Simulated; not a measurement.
# Cr2Se2, HSE06: a self-consistent calculation at fixed positions

Program: an electronic-structure code (development build), plane waves with its own PAW datasets. The cell is a known structure type with other elements put in, at an estimated volume. It was generated, and needn't be a real material.

## Input

Lengths are in Å, energies in eV and positions fractional. Keys for the starting density, mixing and convergence are left out.

```yaml
crystal:
  lattice:
    - [1.759983, 3.048377, 0.0]
    - [-1.759983, 3.048377, 0.0]
    - [0.0, 0.0, 5.888229]
  atoms:
    - { symbol: Cr, position: [0.0, 0.0, 0.0], spin: 3.0 }
    - { symbol: Cr, position: [0.0, 0.0, 0.5], spin: 3.0 }
    - { symbol: Se, position: [0.3333, 0.3334, 0.25] }
    - { symbol: Se, position: [0.6666, 0.6667, 0.75] }
kpoints:
  mp_grid: { grid: [4, 4, 2], shift: [0, 0, 0] }
magnetization:
  spin_polarized: true
scf:
  occupations: { method: fermi_dirac, width: 0.1039 }
hamiltonian:
  pseudopotentials: { kind: paw }
  xc: hse06
basis:
  ecutwfc: 420
```

## Result

The hybrid ran on the mesh above. Its free energy and density were then corrected to a 6×6×3 mesh, by adding the change that a PBE run showed between the two meshes.

- Free energy: -17696.4346 eV per cell, -4424.1086 eV per atom (its zero depends on the PAW datasets)
- Valence electrons: 60
- k-points at the start of the run: 14
- Spin: collinear
- Total spin moment of the cell: about 7.9 μB

Electrons near each atom are the smooth valence density's integral over a sphere (radii in Å: Cr 1.40, Se 1.40). The spheres may overlap, only waves up to 11 Å⁻¹ are summed, and the values aren't ionic charges. The spin moments are the program's own, from other spheres that don't overlap.

| Atom | Electrons | Spin moment, μB |
|---|---|---|
| Cr 1 | 13.49 | 3.39 |
| Cr 2 | 13.49 | 3.39 |
| Se 3 | 15.42 | -0.09 |
| Se 4 | 15.42 | -0.09 |

Long-wave Fourier components of the smooth valence density, as its integral over the cell times exp(-iG·r), in electrons:

| h k l | d, Å | Re | Im |
|---|---|---|---|
| 0 1 0 | 3.048 | 8.06 | 0.00 |
| 1 0 0 | 3.048 | 8.06 | 0.00 |
| 1 1 0 | 3.048 | 8.05 | 0.00 |
| 0 0 2 | 2.944 | -3.01 | 0.00 |
| 0 1 1 | 2.707 | -17.6 | 0.01 |
| 0 1 -1 | 2.707 | 17.6 | -0.01 |
| 1 0 1 | 2.707 | -17.6 | -0.01 |
| 1 0 -1 | 2.707 | 17.6 | 0.01 |
| 1 1 1 | 2.707 | 17.6 | 0.00 |
| 1 1 -1 | 2.707 | -17.6 | 0.00 |
| 0 1 2 | 2.118 | 22.4 | 0.00 |
| 0 1 -2 | 2.118 | 22.4 | 0.00 |
| 1 0 2 | 2.118 | 22.4 | 0.00 |
| 1 0 -2 | 2.118 | 22.4 | 0.00 |

This state isn't known to be the ground state.
